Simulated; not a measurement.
# SiCo2O4, PBE: a self-consistent calculation at fixed positions

Program: an electronic-structure code (development build), plane waves with its own PAW datasets. The cell is a known structure type with other elements put in, at an estimated volume. It was generated, and needn't be a real material.

## Input

Lengths are in Å, energies in eV and positions fractional. Keys for the starting density, mixing and convergence are left out.

```yaml
crystal:
  lattice:
    - [0.0, 3.38225772, 0.0]
    - [3.38225772, 0.0, 0.0]
    - [1.69112886, 1.69112886, -5.0348421]
  atoms:
    - { symbol: Si, position: [0.0, 0.0, 0.0], spin: 0.0 }
    - { symbol: Co, position: [0.374, 0.374, 0.252], spin: 3.0 }
    - { symbol: Co, position: [0.626, 0.626, 0.748], spin: 3.0 }
    - { symbol: O, position: [0.5, 0.0, 0.0], spin: 0.0 }
    - { symbol: O, position: [0.0, 0.5, 0.0], spin: 0.0 }
    - { symbol: O, position: [0.1647, 0.1647, 0.6706], spin: 0.0 }
    - { symbol: O, position: [0.8353, 0.8353, 0.3294], spin: 0.0 }
kpoints:
  mp_grid: { grid: [6, 6, 4], shift: [0.0, 0.0, 0.5] }
magnetization:
  spin_polarized: true
scf:
  occupations: { method: fermi_dirac }
hamiltonian:
  pseudopotentials: { kind: paw }
  xc: pbe
basis:
  ecutwfc: 420
```

## Result

- Free energy: -13153.2671 eV per cell, -1879.0382 eV per atom (its zero depends on the PAW datasets)
- Energy extrapolated to zero smearing: -13153.1840 eV per cell
- Valence electrons: 62
- k-points at the start of the run: 42
- Spin: collinear
- Total spin moment of the cell: about 6.0 μB

Electrons near each atom are the smooth valence density's integral over a sphere (radii in Å: Si 1.40, Co 1.39, O 0.95). The spheres may overlap, only waves up to 11 Å⁻¹ are summed, and the values aren't ionic charges. The spin moments are the program's own, from other spheres that don't overlap.

| Atom | Electrons | Spin moment, μB |
|---|---|---|
| Si 1 | 8.70 | 0.00 |
| Co 2 | 16.60 | 2.42 |
| Co 3 | 16.60 | 2.42 |
| O 4 | 6.07 | 0.20 |
| O 5 | 6.07 | 0.20 |
| O 6 | 5.81 | 0.23 |
| O 7 | 5.81 | 0.23 |

Long-wave Fourier components of the smooth valence density, as the integral over the cell of the density times exp(-iG·r), in electrons:

| h k l | d, Å | Re | Im |
|---|---|---|---|
| 0 0 1 | 5.035 | 7.57 | 0.00 |
| 0 1 0 | 3.206 | -12.2 | 0.00 |
| 0 1 1 | 3.206 | -12.2 | 0.00 |
| 1 0 0 | 3.206 | -12.2 | 0.00 |
| 1 0 1 | 3.206 | -12.2 | 0.00 |
| 0 0 2 | 2.517 | -18.6 | 0.00 |
| 1 1 1 | 2.392 | 22.4 | 0.00 |
| 1 -1 0 | 2.392 | 22.4 | 0.00 |
| 0 1 2 | 2.382 | 8.62 | 0.00 |
| 0 1 -1 | 2.382 | 8.62 | 0.00 |
| 1 0 2 | 2.382 | 8.62 | 0.00 |
| 1 0 -1 | 2.382 | 8.62 | 0.00 |
| 1 1 0 | 2.160 | -9.96 | 0.00 |
| 1 1 2 | 2.160 | -9.96 | 0.00 |

This state isn't known to be the ground state.
